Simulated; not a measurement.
# H4Cr2Hg, PBE: a self-consistent calculation at fixed positions

Program: an electronic-structure code (development build), plane waves with its own PAW datasets. The cell is a crystal's, with a point defect. It was generated, and needn't be a real material.

## Input

Lengths are in Å, energies in eV and positions fractional. Keys for the starting density, mixing and convergence are left out.

```yaml
crystal:
  lattice:
    - [-2.310774, 4.462058, 2.261749]
    - [2.1765, -0.01747, 2.162416]
    - [2.203665, 2.199792, -0.044635]
  atoms:
    - { symbol: H, position: [0.125286, 0.385027, 0.246679] }
    - { symbol: H, position: [0.641344, 0.837312, 0.26213] }
    - { symbol: H, position: [0.349111, 0.172884, 0.77364] }
    - { symbol: H, position: [0.888373, 0.649504, 0.690958] }
    - { symbol: Cr, position: [0.010515, 0.921962, 0.038557] }
    - { symbol: Cr, position: [0.483982, 0.506865, 0.968739] }
    - { symbol: Hg, position: [0.232799, 0.790016, 0.602468] }
kpoints:
  mp_grid: { grid: [4, 7, 7], shift: [0.0, 0.5, 0.5] }
magnetization:
  spin_polarized: false
scf:
  occupations: { method: fermi_dirac }
  lower_state_search: "off"
hamiltonian:
  pseudopotentials: { kind: paw }
  xc: pbe
basis:
  ecutwfc: 420
```

## Result

- Free energy: -20610.2464 eV per cell, -2944.3209 eV per atom (its zero depends on the PAW datasets)
- Energy extrapolated to zero smearing: -20610.1556 eV per cell
- Valence electrons: 52
- k-points at the start of the run: 99
- Spin: not polarised

Electrons near each atom are the smooth valence density's integral over a sphere (radii in Å: H 0.66, Cr 1.40, Hg 1.40). The spheres may overlap, only waves up to 11 Å⁻¹ are summed, and the values aren't ionic charges.

| Atom | Electrons |
|---|---|
| H 1 | 0.89 |
| H 2 | 0.68 |
| H 3 | 0.88 |
| H 4 | 0.74 |
| Cr 5 | 16.60 |
| Cr 6 | 15.22 |
| Hg 7 | 21.69 |

Long-wave Fourier components of the smooth valence density, as its integral over the cell times exp(-iG·r), in electrons:

| h k l | d, Å | Re | Im |
|---|---|---|---|
| 1 0 0 | 5.228 | 2.07 | -18.8 |
| 1 0 1 | 2.672 | 5.66 | 4.01 |
| 0 1 0 | 2.639 | 1.54 | 15.2 |
| 0 1 1 | 2.635 | -8.39 | -6.24 |
| 2 0 0 | 2.614 | 6.07 | -1.77 |
| 0 0 1 | 2.579 | 7.84 | 6.03 |
| 1 -1 0 | 2.537 | 5.97 | -7.00 |
| 1 1 1 | 2.511 | 8.79 | 11.1 |
| 1 -1 -1 | 2.222 | 17.5 | 4.81 |
| 2 0 1 | 2.220 | 20.0 | -3.63 |
| 1 1 0 | 2.208 | 21.1 | 2.43 |
| 1 0 -1 | 2.068 | -5.89 | 7.46 |
| 2 -1 0 | 2.040 | -4.94 | 1.26 |
| 2 1 1 | 2.014 | 5.46 | 4.42 |

This state isn't known to be the ground state.
